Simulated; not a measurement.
# F6YCs2Na, a composed functional: a self-consistent calculation at fixed positions

Program: an electronic-structure code (development build), plane waves with its own PAW datasets. The cell is disordered. It was generated, and needn't be a real material.

## Input

Lengths are in Å, energies in eV and positions fractional. Keys for the starting density, mixing and convergence are left out.

```yaml
crystal:
  lattice:
    - [5.913706, 0.266467, 0.202719]
    - [-0.064072, 5.623605, -1.001816]
    - [0.822487, -0.27396, 5.898051]
  atoms:
    - { symbol: F, position: [0.028275, 0.309473, 0.216596] }
    - { symbol: F, position: [0.862079, 0.278247, 0.987597] }
    - { symbol: F, position: [0.336829, 0.780896, 0.315385] }
    - { symbol: F, position: [0.640886, 0.393833, 0.194781] }
    - { symbol: F, position: [0.656052, 0.718297, 0.560672] }
    - { symbol: F, position: [0.226188, 0.961012, 0.565942] }
    - { symbol: "Y", position: [0.809295, 0.092207, 0.477964] }
    - { symbol: Cs, position: [0.412953, 0.025225, 0.967648] }
    - { symbol: Cs, position: [0.281237, 0.441072, 0.574336] }
    - { symbol: Na, position: [0.865161, 0.686068, 0.037301] }
kpoints:
  mp_grid: { grid: [3, 3, 3], shift: [0.5, 0.0, 0.0] }
magnetization:
  spin_polarized: false
scf:
  occupations: { method: cold, width: 0.1934 }
  lower_state_search: "off"
hamiltonian:
  pseudopotentials: { kind: paw }
  xc: { exchange: { slater: 0.53, rpbe: 0.47 }, correlation: pbe }
basis:
  ecutwfc: 420
```

## Result

- Free energy: -21129.5488 eV per cell, -2112.9549 eV per atom (its zero depends on the PAW datasets)
- Energy extrapolated to zero smearing: -21129.5444 eV per cell
- Valence electrons: 80
- k-points at the start of the run: 14
- Spin: not polarised

Electrons near each atom are the smooth valence density's integral over a sphere (radii in Å: F 0.96, Y 1.40, Cs 1.40, Na 1.40). The spheres may overlap, only waves up to 11 Å⁻¹ are summed, and the values aren't ionic charges.

| Atom | Electrons |
|---|---|
| F 1 | 6.67 |
| F 2 | 6.66 |
| F 3 | 6.66 |
| F 4 | 6.66 |
| F 5 | 6.63 |
| F 6 | 6.67 |
| Y 7 | 8.59 |
| Cs 8 | 6.73 |
| Cs 9 | 6.72 |
| Na 10 | 8.24 |

Long-wave Fourier components of the smooth valence density, as its integral over the cell times exp(-iG·r), in electrons:

| h k l | d, Å | Re | Im |
|---|---|---|---|
| 1 0 0 | 5.824 | 2.00 | 6.32 |
| 0 0 1 | 5.720 | -4.56 | -12.0 |
| 0 1 0 | 5.560 | 1.67 | -2.68 |
| 0 1 -1 | 4.538 | -3.47 | -13.6 |
| 1 0 1 | 4.507 | 10.2 | 7.18 |
| 1 1 0 | 4.163 | 2.60 | -16.8 |
| 1 -1 0 | 3.893 | -6.08 | 2.29 |
| 1 0 -1 | 3.757 | 3.57 | 12.1 |
| 1 -1 1 | 3.743 | -7.26 | -6.28 |
| 0 1 1 | 3.597 | -11.9 | -0.54 |
| 1 1 -1 | 3.436 | -3.00 | 5.25 |
| 1 1 1 | 3.300 | -14.4 | -7.87 |
| 2 0 0 | 2.912 | -12.3 | 9.74 |
| 1 -1 -1 | 2.866 | -8.15 | -16.5 |

This state isn't known to be the ground state.
